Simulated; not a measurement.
# O10V4Li2, a composed functional +U: a self-consistent calculation at fixed positions

Program: an electronic-structure code (development build), plane waves with its own PAW datasets. The cell is strained, with displaced atoms. It was generated, and needn't be a real material.

## Input

Lengths are in Å, energies in eV and positions fractional. Keys for the starting density, mixing and convergence are left out.

```yaml
crystal:
  lattice:
    - [-10.92337208, 0.07634507, -0.03931192]
    - [0.03993054, -5.02067058, 1.80890097]
    - [-0.02733581, 5.01789157, 1.80125834]
  atoms:
    - { symbol: O, position: [0.8744538, 0.94731911, 0.05493447], spin: 0.0 }
    - { symbol: O, position: [0.13222436, 0.04926655, 0.95317656], spin: 0.0 }
    - { symbol: O, position: [0.36924527, 0.03683199, 0.93027361], spin: 0.0 }
    - { symbol: O, position: [0.63170236, 0.97511131, 0.09857453], spin: 0.0 }
    - { symbol: V, position: [0.59576697, 0.78866693, 0.20498859], spin: 2.0 }
    - { symbol: V, position: [0.39841074, 0.1826505, 0.79195587], spin: 2.0 }
    - { symbol: V, position: [0.09401023, 0.18677234, 0.75238035], spin: 2.0 }
    - { symbol: V, position: [0.88881803, 0.78666914, 0.2132088], spin: 2.0 }
    - { symbol: O, position: [0.93551105, 0.21474675, 0.74932403], spin: 0.0 }
    - { symbol: O, position: [0.08393351, 0.7553169, 0.2281834], spin: 0.0 }
    - { symbol: O, position: [0.42167598, 0.74337814, 0.22379094], spin: 0.0 }
    - { symbol: O, position: [0.56674503, 0.24696746, 0.75696106], spin: 0.0 }
    - { symbol: Li, position: [0.24844376, 0.87924705, 0.08171516], spin: 0.0 }
    - { symbol: Li, position: [0.75343704, 0.11843846, 0.88041577], spin: 0.0 }
    - { symbol: O, position: [0.7501019, 0.7007462, 0.2752016], spin: 0.0 }
    - { symbol: O, position: [0.24490979, 0.30924119, 0.74034087], spin: 0.0 }
kpoints:
  mp_grid: { grid: [2, 5, 5], shift: [0.5, 0.5, 0.0] }
magnetization:
  spin_polarized: true
scf:
  occupations: { method: fermi_dirac }
hamiltonian:
  pseudopotentials: { kind: paw }
  xc: { exchange: rpbe, correlation: pbe }
  hubbard: { projectors: atomic, sites: [{ species: V, l: d, u_eff: 4.87 }] }
basis:
  ecutwfc: 420
```

## Result

- Free energy: -17757.7963 eV per cell, -1109.8623 eV per atom (its zero depends on the PAW datasets)
- Energy extrapolated to zero smearing: -17757.7566 eV per cell
- Valence electrons: 118
- k-points at the start of the run: 25
- Spin: collinear
- Total spin moment of the cell: about 2.0 μB

Electrons near each atom are the smooth valence density's integral over a sphere (radii in Å: O 0.95, V 1.40, Li 1.40). The spheres may overlap, only waves up to 11 Å⁻¹ are summed, and the values aren't ionic charges. The spin moments are the program's own, from other spheres that don't overlap.

| Atom | Electrons | Spin moment, μB |
|---|---|---|
| O 1 | 5.72 | -0.11 |
| O 2 | 5.59 | -0.04 |
| O 3 | 6.02 | -0.06 |
| O 4 | 5.86 | -0.07 |
| V 5 | 14.65 | 0.42 |
| V 6 | 14.86 | 0.50 |
| V 7 | 14.38 | 0.12 |
| V 8 | 14.38 | 0.58 |
| O 9 | 5.89 | -0.04 |
| O 10 | 5.80 | -0.03 |
| O 11 | 5.80 | -0.05 |
| O 12 | 5.85 | -0.05 |
| Li 13 | 3.23 | 0.00 |
| Li 14 | 3.03 | 0.00 |
| O 15 | 5.89 | -0.09 |
| O 16 | 5.78 | -0.06 |

Long-wave Fourier components of the smooth valence density, as its integral over the cell times exp(-iG·r), in electrons:

| h k l | d, Å | Re | Im |
|---|---|---|---|
| 1 0 0 | 10.922 | -0.05 | -0.56 |
| 2 0 0 | 5.461 | 9.10 | 0.33 |
| 0 1 -1 | 5.019 | -50.2 | -0.32 |
| 1 -1 1 | 4.584 | 11.0 | -1.60 |
| 1 1 -1 | 4.537 | -11.9 | -0.40 |
| 2 -1 1 | 3.721 | -18.3 | 1.49 |
| 2 1 -1 | 3.671 | -10.0 | 0.45 |
| 3 0 0 | 3.641 | -1.98 | -0.89 |
| 0 1 0 | 3.399 | 30.6 | 1.00 |
| 0 0 1 | 3.396 | 28.2 | -0.22 |
| 1 -1 0 | 3.256 | 21.5 | -0.36 |
| 1 0 -1 | 3.244 | -26.1 | -1.95 |
| 1 0 1 | 3.241 | 22.4 | 0.72 |
| 1 1 0 | 3.235 | -19.8 | -1.31 |

This state isn't known to be the ground state.
